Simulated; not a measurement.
# F2Co2O2Pd, PBE +U: a self-consistent calculation at fixed positions

Program: an electronic-structure code (development build), plane waves with its own PAW datasets. The cell is a known structure type with other elements put in, then strained and with its atoms displaced. It was generated, and needn't be a real material.

## Input

Lengths are in Å, energies in eV and positions fractional. Keys for the starting density, mixing and convergence are left out.

```yaml
crystal:
  lattice:
    - [0.081566, 3.551966, -0.006293]
    - [3.4428, 0.081566, 0.046639]
    - [1.683063, 1.827441, -5.93957]
  atoms:
    - { symbol: F, position: [0.756793, 0.241565, 0.495793] }
    - { symbol: F, position: [0.198326, 0.705775, 0.529063] }
    - { symbol: Co, position: [0.337662, 0.381607, 0.281954] }
    - { symbol: Co, position: [0.624739, 0.642559, 0.732164] }
    - { symbol: O, position: [0.494996, 0.004841, 0.008372] }
    - { symbol: O, position: [0.97089, 0.513252, 0.015609] }
    - { symbol: Pd, position: [0.987282, 0.997431, 0.991248] }
kpoints:
  mp_grid: { grid: [5, 5, 3], shift: [0.0, 0.0, 0.5] }
magnetization:
  spin_polarized: true
scf:
  occupations: { method: fermi_dirac }
hamiltonian:
  pseudopotentials: { kind: paw }
  xc: pbe
  hubbard:
    projectors: all-electron-ortho-atomic
    sites:
      - { species: Co, l: d, u_eff: 3.41 }
      - { species: Pd, l: d, u_eff: 2.68 }
      - { species: O, l: p, u_eff: 0.0 }
    v: [{ species: [Co, O], l: [d, p], v: 0.99, r_cut: 2.823 }]
basis:
  ecutwfc: 420
```

## Result

- Free energy: -19965.2642 eV per cell, -2852.1806 eV per atom (its zero depends on the PAW datasets)
- Energy extrapolated to zero smearing: -19965.2630 eV per cell
- Valence electrons: 78
- k-points at the start of the run: 38
- Spin: collinear
- Total spin moment of the cell: about 0.0 μB

Electrons near each atom are the smooth valence density's integral over a sphere (radii in Å: F 0.96, Co 1.39, O 0.95, Pd 1.40). The spheres may overlap, only waves up to 11 Å⁻¹ are summed, and the values aren't ionic charges. The spin moments are the program's own, from other spheres that don't overlap.

| Atom | Electrons | Spin moment, μB |
|---|---|---|
| F 1 | 6.72 | 0.00 |
| F 2 | 6.73 | -0.01 |
| Co 3 | 15.98 | 2.51 |
| Co 4 | 16.00 | -2.51 |
| O 5 | 5.95 | 0.00 |
| O 6 | 6.08 | 0.02 |
| Pd 7 | 19.78 | 0.01 |

Long-wave Fourier components of the smooth valence density, as its integral over the cell times exp(-iG·r), in electrons:

| h k l | d, Å | Re | Im |
|---|---|---|---|
| 0 0 1 | 5.958 | 9.10 | 1.27 |
| 1 0 1 | 3.406 | -6.15 | 0.85 |
| 1 0 0 | 3.397 | -1.53 | 0.08 |
| 0 1 0 | 3.328 | -6.49 | 1.54 |
| 0 1 1 | 3.281 | -3.34 | 3.28 |
| 0 0 2 | 2.979 | 7.11 | 0.34 |
| 1 0 2 | 2.652 | 29.2 | 2.80 |
| 1 0 -1 | 2.641 | 27.3 | 3.65 |
| 0 1 -1 | 2.635 | 31.6 | -0.51 |
| 0 1 2 | 2.566 | 30.7 | -1.41 |
| 1 1 1 | 2.530 | 15.4 | -0.56 |
| 1 -1 0 | 2.414 | 14.2 | 3.86 |
| 1 1 0 | 2.342 | 7.12 | 3.04 |
| 1 1 2 | 2.315 | 7.31 | 4.14 |

This state isn't known to be the ground state.
